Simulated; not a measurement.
# La2Se2, a composed functional: a self-consistent calculation at fixed positions

Program: an electronic-structure code (development build), plane waves with its own PAW datasets. The cell is disordered. It was generated, and needn't be a real material.

## Input

Lengths are in Å, energies in eV and positions fractional. Keys for the starting density, mixing and convergence are left out.

```yaml
crystal:
  lattice:
    - [4.970635, -1.083556, 0.462067]
    - [-0.843314, 4.81537, -0.926242]
    - [0.50639, 0.33465, 5.17904]
  atoms:
    - { symbol: La, position: [0.27691, 0.299979, 0.068698] }
    - { symbol: La, position: [0.356172, 0.794323, 0.591916] }
    - { symbol: Se, position: [0.960064, 0.170433, 0.607945] }
    - { symbol: Se, position: [0.862772, 0.617235, 0.257314] }
kpoints:
  mp_grid: { grid: [4, 4, 4], shift: [0.0, 0.5, 0.5] }
magnetization:
  spin_polarized: false
scf:
  occupations: { method: cold, width: 0.0169 }
  lower_state_search: "off"
hamiltonian:
  pseudopotentials: { kind: paw }
  xc: { exchange: r2scan, correlation: pbesol }
basis:
  ecutwfc: 500
```

## Result

- Free energy: -23523.4906 eV per cell, -5880.8727 eV per atom (its zero depends on the PAW datasets)
- Energy extrapolated to zero smearing: -23523.4907 eV per cell
- Valence electrons: 54
- k-points at the start of the run: 32
- Spin: not polarised

Electrons near each atom are the smooth valence density's integral over a sphere (radii in Å: La 1.40, Se 1.40). The spheres may overlap, only waves up to 11 Å⁻¹ are summed, and the values aren't ionic charges.

| Atom | Electrons |
|---|---|
| La 1 | 8.26 |
| La 2 | 8.27 |
| Se 3 | 15.22 |
| Se 4 | 15.11 |

Long-wave Fourier components of the smooth valence density, as its integral over the cell times exp(-iG·r), in electrons:

| h k l | d, Å | Re | Im |
|---|---|---|---|
| 0 0 1 | 5.121 | -10.9 | -4.32 |
| 1 0 0 | 4.671 | 16.7 | 1.48 |
| 0 1 0 | 4.573 | -3.78 | -2.68 |
| 1 -1 0 | 4.124 | 3.87 | 2.86 |
| 1 0 1 | 3.695 | -0.18 | -5.90 |
| 0 1 -1 | 3.556 | -16.8 | -14.8 |
| 1 -1 1 | 3.550 | -14.0 | -12.8 |
| 0 1 1 | 3.282 | 3.78 | 13.4 |
| 1 0 -1 | 3.250 | -14.4 | -2.07 |
| 1 -1 -1 | 2.955 | 22.3 | -6.25 |
| 1 1 0 | 2.790 | -4.36 | -10.2 |
| 0 0 2 | 2.561 | -4.56 | -13.5 |
| 2 -1 0 | 2.489 | 9.77 | 2.11 |
| 1 1 1 | 2.478 | -3.19 | 23.6 |

This state isn't known to be the ground state.
